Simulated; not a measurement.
# Sn12Y2Ge, r2SCAN: a self-consistent calculation at fixed positions

Program: an electronic-structure code (development build), plane waves with its own PAW datasets. The cell is a crystal's, with a point defect. It was generated, and needn't be a real material.

## Input

Lengths are in Å, energies in eV and positions fractional. Keys for the starting density, mixing and convergence are left out.

```yaml
crystal:
  lattice:
    - [6.549237, -0.068005, -0.077172]
    - [-0.068005, 6.207359, 0.009439]
    - [-0.097961, 0.011982, 8.416801]
  atoms:
    - { symbol: Sn, position: [0.00642, 0.033956, 0.130575] }
    - { symbol: Sn, position: [0.971684, 0.998249, 0.820406] }
    - { symbol: Sn, position: [0.47652, 0.514521, 0.827022] }
    - { symbol: Sn, position: [0.522701, 0.477113, 0.199229] }
    - { symbol: Sn, position: [0.704194, 0.187146, 0.379026] }
    - { symbol: Sn, position: [0.842891, 0.655566, 0.347468] }
    - { symbol: Sn, position: [0.272051, 0.826929, 0.378292] }
    - { symbol: Sn, position: [0.147161, 0.307943, 0.339009] }
    - { symbol: Sn, position: [0.702529, 0.797512, 0.660207] }
    - { symbol: Sn, position: [0.818729, 0.351847, 0.646971] }
    - { symbol: Sn, position: [0.338705, 0.182827, 0.644906] }
    - { symbol: Sn, position: [0.194318, 0.654817, 0.666525] }
    - { symbol: "Y", position: [0.995734, 0.50747, 0.982948] }
    - { symbol: "Y", position: [0.491747, 0.96012, 0.016862] }
    - { symbol: Ge, position: [0.428134, 0.488906, 0.469415] }
kpoints:
  mp_grid: { grid: [3, 3, 2], shift: [0.5, 0.0, 0.0] }
magnetization:
  spin_polarized: false
scf:
  occupations: { method: fermi_dirac }
  lower_state_search: "off"
hamiltonian:
  pseudopotentials: { kind: paw }
  xc: r2scan
basis:
  ecutwfc: 500
```

## Result

- Free energy: -84474.1787 eV per cell, -5631.6119 eV per atom (its zero depends on the PAW datasets)
- Energy extrapolated to zero smearing: -84474.0528 eV per cell
- Valence electrons: 204
- k-points at the start of the run: 10
- Spin: not polarised

Electrons near each atom are the smooth valence density's integral over a sphere (radii in Å: Sn 1.40, Y 1.40, Ge 1.40). The spheres may overlap, only waves up to 11 Å⁻¹ are summed, and the values aren't ionic charges.

| Atom | Electrons |
|---|---|
| Sn 1 | 12.53 |
| Sn 2 | 12.58 |
| Sn 3 | 12.65 |
| Sn 4 | 12.62 |
| Sn 5 | 12.50 |
| Sn 6 | 12.43 |
| Sn 7 | 12.47 |
| Sn 8 | 12.61 |
| Sn 9 | 12.52 |
| Sn 10 | 12.52 |
| Sn 11 | 12.47 |
| Sn 12 | 12.68 |
| Y 13 | 8.81 |
| Y 14 | 8.72 |
| Ge 15 | 13.89 |

Long-wave Fourier components of the smooth valence density, as its integral over the cell times exp(-iG·r), in electrons:

| h k l | d, Å | Re | Im |
|---|---|---|---|
| 0 0 1 | 8.415 | -31.1 | 2.09 |
| 1 0 0 | 6.547 | -3.18 | -3.22 |
| 0 1 0 | 6.206 | -19.2 | -2.18 |
| 1 0 -1 | 5.227 | 12.5 | 5.78 |
| 1 0 1 | 5.110 | 10.4 | 2.42 |
| 0 1 1 | 5.001 | 8.90 | 4.34 |
| 0 1 -1 | 4.989 | 24.1 | 2.49 |
| 1 -1 0 | 4.553 | 21.0 | 2.69 |
| 1 1 0 | 4.457 | 23.9 | 1.81 |
| 0 0 2 | 4.207 | -19.0 | 5.70 |
| 1 -1 -1 | 4.035 | 11.7 | 3.42 |
| 1 -1 1 | 3.974 | 2.24 | 3.56 |
| 1 1 -1 | 3.962 | 7.44 | -3.57 |
| 1 1 1 | 3.916 | -5.32 | -9.17 |

This state isn't known to be the ground state.
